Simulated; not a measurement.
# Mo6NaS8, a composed functional: a self-consistent calculation at fixed positions

Program: an electronic-structure code (development build), plane waves with its own PAW datasets. The cell is a known structure type with other elements put in, at an estimated volume. It was generated, and needn't be a real material.

## Input

Lengths are in Å, energies in eV and positions fractional. Keys for the starting density, mixing and convergence are left out.

```yaml
crystal:
  lattice:
    - [4.642201, 2.680178, 3.787991]
    - [-4.642201, 2.680178, 3.787991]
    - [0.0, -5.360355, 3.787991]
  atoms:
    - { symbol: Mo, position: [0.4154, 0.5592, 0.2329] }
    - { symbol: Mo, position: [0.2329, 0.4154, 0.5592] }
    - { symbol: Mo, position: [0.5592, 0.2329, 0.4154] }
    - { symbol: Mo, position: [0.5846, 0.4408, 0.7671] }
    - { symbol: Mo, position: [0.7671, 0.5846, 0.4408] }
    - { symbol: Mo, position: [0.4408, 0.7671, 0.5846] }
    - { symbol: Na, position: [0.0, 0.0, 0.0] }
    - { symbol: S, position: [0.7559, 0.3755, 0.1187] }
    - { symbol: S, position: [0.1187, 0.7559, 0.3755] }
    - { symbol: S, position: [0.3755, 0.1187, 0.7559] }
    - { symbol: S, position: [0.2441, 0.6245, 0.8813] }
    - { symbol: S, position: [0.8813, 0.2441, 0.6245] }
    - { symbol: S, position: [0.6245, 0.8813, 0.2441] }
    - { symbol: S, position: [0.2288, 0.2288, 0.2288] }
    - { symbol: S, position: [0.7712, 0.7712, 0.7712] }
kpoints:
  mp_grid: { grid: [3, 3, 3], shift: [0.5, 0.5, 0.5] }
magnetization:
  spin_polarized: false
scf:
  occupations: { method: fermi_dirac, width: 0.0105 }
  lower_state_search: "off"
hamiltonian:
  pseudopotentials: { kind: paw }
  xc: { exchange: { rpw86: 0.88, slater: 0.12 }, correlation: pbe }
basis:
  ecutwfc: 420
```

## Result

- Free energy: -38607.5850 eV per cell, -2573.8390 eV per atom (its zero depends on the PAW datasets)
- Energy extrapolated to zero smearing: -38607.5816 eV per cell
- Valence electrons: 141
- k-points at the start of the run: 6
- Spin: not polarised

Electrons near each atom are the smooth valence density's integral over a sphere (radii in Å: Mo 1.40, Na 1.40, S 1.32). The spheres may overlap, only waves up to 11 Å⁻¹ are summed, and the values aren't ionic charges.

| Atom | Electrons |
|---|---|
| Mo 1 | 12.85 |
| Mo 2 | 12.85 |
| Mo 3 | 12.85 |
| Mo 4 | 12.85 |
| Mo 5 | 12.85 |
| Mo 6 | 12.85 |
| Na 7 | 8.32 |
| S 8 | 5.39 |
| S 9 | 5.39 |
| S 10 | 5.39 |
| S 11 | 5.39 |
| S 12 | 5.39 |
| S 13 | 5.39 |
| S 14 | 5.41 |
| S 15 | 5.41 |

Long-wave Fourier components of the smooth valence density, as its integral over the cell times exp(-iG·r), in electrons:

| h k l | d, Å | Re | Im |
|---|---|---|---|
| 0 1 0 | 6.564 | -30.8 | 0.00 |
| 1 0 0 | 6.564 | -30.8 | 0.00 |
| 0 0 1 | 6.564 | -30.8 | 0.00 |
| 1 -1 0 | 4.642 | 16.4 | 0.00 |
| 0 1 -1 | 4.642 | 16.4 | 0.00 |
| 1 0 -1 | 4.642 | 16.4 | 0.00 |
| 1 1 0 | 4.640 | 16.7 | 0.00 |
| 0 1 1 | 4.640 | 16.7 | 0.00 |
| 1 0 1 | 4.640 | 16.7 | 0.00 |
| 1 1 -1 | 3.790 | 8.76 | 0.00 |
| 1 -1 1 | 3.790 | 8.76 | 0.00 |
| 1 -1 -1 | 3.790 | 8.76 | 0.00 |
| 1 1 1 | 3.788 | 18.8 | 0.00 |
| 0 2 0 | 3.282 | -0.23 | 0.00 |

This state isn't known to be the ground state.
